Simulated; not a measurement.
# Cs2V4O8, a composed functional +U: a self-consistent calculation at fixed positions

Program: an electronic-structure code (development build), plane waves with its own PAW datasets. The cell is a known structure type with other elements put in, at an estimated volume. It was generated, and needn't be a real material.

## Input

Lengths are in Å, energies in eV and positions fractional. Keys for the starting density, mixing and convergence are left out.

```yaml
crystal:
  lattice:
    - [5.44118378, 0.0, 0.0]
    - [-2.7205924, 4.71220689, 0.0]
    - [0.0, 0.0, 9.14189747]
  atoms:
    - { symbol: Cs, position: [0.0, 0.0, 0.25] }
    - { symbol: Cs, position: [0.0, 0.0, 0.75] }
    - { symbol: V, position: [0.33333, 0.66667, 0.046] }
    - { symbol: V, position: [0.66667, 0.33333, 0.546] }
    - { symbol: V, position: [0.33333, 0.66667, 0.454] }
    - { symbol: V, position: [0.66667, 0.33333, 0.954] }
    - { symbol: O, position: [0.33333, 0.66667, 0.25] }
    - { symbol: O, position: [0.66667, 0.33333, 0.75] }
    - { symbol: O, position: [0.647, 0.0, 0.0] }
    - { symbol: O, position: [0.647, 0.647, 0.5] }
    - { symbol: O, position: [0.0, 0.647, 0.0] }
    - { symbol: O, position: [0.353, 0.0, 0.5] }
    - { symbol: O, position: [0.353, 0.353, 0.0] }
    - { symbol: O, position: [0.0, 0.353, 0.5] }
kpoints:
  mp_grid: { grid: [4, 4, 2], shift: [0.0, 0.0, 0.5] }
magnetization:
  spin_polarized: false
scf:
  occupations: { method: fermi_dirac }
  lower_state_search: "off"
hamiltonian:
  pseudopotentials: { kind: paw }
  xc: { exchange: r2scan, correlation: pbe }
  hubbard:
    projectors: all-electron-ortho-atomic
    sites: [{ species: V, l: d, u: 6.92, j: 0.52 }]
basis:
  ecutwfc: 500
```

## Result

- Free energy: -27572.3302 eV per cell, -1969.4522 eV per atom (its zero depends on the PAW datasets)
- Energy extrapolated to zero smearing: -27572.2087 eV per cell
- Valence electrons: 118
- k-points at the start of the run: 4
- Spin: not polarised

Electrons near each atom are the smooth valence density's integral over a sphere (radii in Å: Cs 1.40, V 1.40, O 0.95). The spheres may overlap, only waves up to 11 Å⁻¹ are summed, and the values aren't ionic charges.

| Atom | Electrons |
|---|---|
| Cs 1 | 6.74 |
| Cs 2 | 6.74 |
| V 3 | 13.51 |
| V 4 | 13.51 |
| V 5 | 13.51 |
| V 6 | 13.51 |
| O 7 | 5.77 |
| O 8 | 5.77 |
| O 9 | 5.83 |
| O 10 | 5.83 |
| O 11 | 5.83 |
| O 12 | 5.83 |
| O 13 | 5.83 |
| O 14 | 5.83 |

Eigenvalues of the Hubbard occupation matrices (for one spin):

- V 3 3d: 0.18 0.19 0.19 0.54 0.54
- V 4 3d: 0.18 0.19 0.19 0.54 0.54
- V 5 3d: 0.18 0.19 0.19 0.54 0.54
- V 6 3d: 0.18 0.19 0.19 0.54 0.54

Long-wave Fourier components of the smooth valence density, as its integral over the cell times exp(-iG·r), in electrons:

| h k l | d, Å | Re | Im |
|---|---|---|---|
| 1 0 0 | 4.712 | -17.2 | 0.00 |
| 0 1 0 | 4.712 | -17.2 | 0.00 |
| 1 -1 0 | 4.712 | -17.2 | 0.00 |
| 0 0 2 | 4.571 | 45.1 | 0.00 |
| 1 0 1 | 4.189 | -19.1 | 0.00 |
| 1 0 -1 | 4.189 | 19.1 | 0.00 |
| 0 1 1 | 4.189 | 19.1 | 0.00 |
| 0 1 -1 | 4.189 | -19.1 | 0.00 |
| 1 -1 1 | 4.189 | 19.1 | 0.00 |
| 1 -1 -1 | 4.189 | -19.1 | 0.00 |
| 0 1 2 | 3.281 | -18.8 | 0.00 |
| 0 1 -2 | 3.281 | -18.8 | 0.00 |
| 1 0 2 | 3.281 | -18.8 | 0.00 |
| 1 0 -2 | 3.281 | -18.8 | 0.00 |

A later search on this cell and these settings reached a lower state, so the state above isn't the ground state.
